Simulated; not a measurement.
# TlC, PBE: a self-consistent calculation at fixed positions

Program: an electronic-structure code (development build), plane waves with its own PAW datasets. The cell is strained, with displaced atoms. It was generated, and needn't be a real material.

## Input

Lengths are in Å, energies in eV and positions fractional. Keys for the starting density, mixing and convergence are left out.

```yaml
crystal:
  lattice:
    - [3.928159, -0.014755, -0.048436]
    - [-0.014755, 3.983994, 0.063008]
    - [-0.048436, 0.063008, 3.956266]
  atoms:
    - { symbol: Tl, position: [0.003519, 0.998606, 0.00244] }
    - { symbol: C, position: [0.52155, 0.432928, 0.46458] }
kpoints:
  mp_grid: { grid: [5, 5, 5], shift: [0.0, 0.5, 0.0] }
magnetization:
  spin_polarized: false
scf:
  occupations: { method: gaussian, width: 0.0225 }
  lower_state_search: "off"
hamiltonian:
  pseudopotentials: { kind: paw }
  xc: pbe
basis:
  ecutwfc: 420
```

## Result

- Free energy: -11688.6651 eV per cell, -5844.3325 eV per atom (its zero depends on the PAW datasets)
- Energy extrapolated to zero smearing: -11688.6647 eV per cell
- Valence electrons: 17
- k-points at the start of the run: 63
- Spin: not polarised

Electrons near each atom are the smooth valence density's integral over a sphere (radii in Å: Tl 1.40, C 1.06). The spheres may overlap, only waves up to 11 Å⁻¹ are summed, and the values aren't ionic charges.

| Atom | Electrons |
|---|---|
| Tl 1 | 11.08 |
| C 2 | 2.94 |

Long-wave Fourier components of the smooth valence density, as its integral over the cell times exp(-iG·r), in electrons:

| h k l | d, Å | Re | Im |
|---|---|---|---|
| 0 1 0 | 3.982 | 6.17 | -1.08 |
| 0 0 1 | 3.954 | 5.97 | -0.75 |
| 1 0 0 | 3.927 | 5.90 | 0.18 |
| 0 1 1 | 2.851 | 8.12 | 1.16 |
| 1 0 -1 | 2.821 | 8.27 | -0.73 |
| 1 -1 0 | 2.806 | 8.05 | -1.23 |
| 1 1 0 | 2.787 | 8.20 | 0.46 |
| 0 1 -1 | 2.763 | 8.15 | 0.53 |
| 1 0 1 | 2.753 | 8.13 | -0.07 |
| 1 -1 -1 | 2.332 | 4.03 | 0.89 |
| 1 1 1 | 2.283 | 3.69 | -0.78 |
| 1 1 -1 | 2.273 | 3.50 | -0.08 |
| 1 -1 1 | 2.247 | 3.51 | 0.20 |
| 0 2 0 | 1.991 | 4.50 | 0.83 |

This state isn't known to be the ground state.
